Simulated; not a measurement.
# B2La2N2Ni2, r2SCAN: a self-consistent calculation at fixed positions

Program: an electronic-structure code (development build), plane waves with its own PAW datasets. The cell matches entry 1511203 of the Crystallography Open Database, at 0.960 times its volume per atom.

## Input

Lengths are in Å, energies in eV and positions fractional. Keys for the starting density, mixing and convergence are left out.

```yaml
crystal:
  lattice:
    - [3.67995177, 0.0, 0.0]
    - [0.0, 3.67995177, 0.0]
    - [0.0, 0.0, 7.53748834]
  atoms:
    - { symbol: B, position: [0.75, 0.75, 0.44] }
    - { symbol: B, position: [0.25, 0.25, 0.56] }
    - { symbol: La, position: [0.25, 0.25, 0.17] }
    - { symbol: La, position: [0.75, 0.75, 0.83] }
    - { symbol: "N", position: [0.75, 0.75, 0.18] }
    - { symbol: "N", position: [0.25, 0.25, 0.82] }
    - { symbol: Ni, position: [0.75, 0.25, 0.5] }
    - { symbol: Ni, position: [0.25, 0.75, 0.5] }
kpoints:
  mp_grid: { grid: [5, 5, 3], shift: [0.5, 0.5, 0.5] }
magnetization:
  spin_polarized: false
scf:
  occupations: { method: cold, width: 0.2463 }
  lower_state_search: "off"
hamiltonian:
  pseudopotentials: { kind: paw }
  xc: r2scan
basis:
  ecutwfc: 500
```

## Result

- Free energy: -25307.3733 eV per cell, -3163.4217 eV per atom (its zero depends on the PAW datasets)
- Energy extrapolated to zero smearing: -25307.3639 eV per cell
- Valence electrons: 74
- k-points at the start of the run: 12
- Spin: not polarised

Electrons near each atom are the smooth valence density's integral over a sphere (radii in Å: B 1.15, La 1.40, N 1.02, Ni 1.38). The spheres may overlap, only waves up to 11 Å⁻¹ are summed, and the values aren't ionic charges.

| Atom | Electrons |
|---|---|
| B 1 | 3.37 |
| B 2 | 3.37 |
| La 3 | 8.33 |
| La 4 | 8.33 |
| N 5 | 4.77 |
| N 6 | 4.77 |
| Ni 7 | 18.83 |
| Ni 8 | 18.83 |

Long-wave Fourier components of the smooth valence density, as its integral over the cell times exp(-iG·r), in electrons:

| h k l | d, Å | Re | Im |
|---|---|---|---|
| 0 0 1 | 7.537 | -26.3 | 0.00 |
| 0 0 2 | 3.769 | 21.5 | 0.00 |
| 0 1 1 | 3.307 | -0.33 | 0.00 |
| 0 1 -1 | 3.307 | 0.33 | 0.00 |
| 1 0 1 | 3.307 | -0.33 | 0.00 |
| 1 0 -1 | 3.307 | 0.33 | 0.00 |
| 0 1 2 | 2.633 | -1.87 | 0.00 |
| 0 1 -2 | 2.633 | 1.87 | 0.00 |
| 1 0 2 | 2.633 | -1.87 | 0.00 |
| 1 0 -2 | 2.633 | 1.87 | 0.00 |
| 1 1 0 | 2.602 | 11.0 | 0.00 |
| 1 -1 0 | 2.602 | -11.0 | 0.00 |
| 0 0 3 | 2.513 | -37.3 | 0.00 |
| 1 1 1 | 2.460 | -27.8 | 0.00 |

This state isn't known to be the ground state.
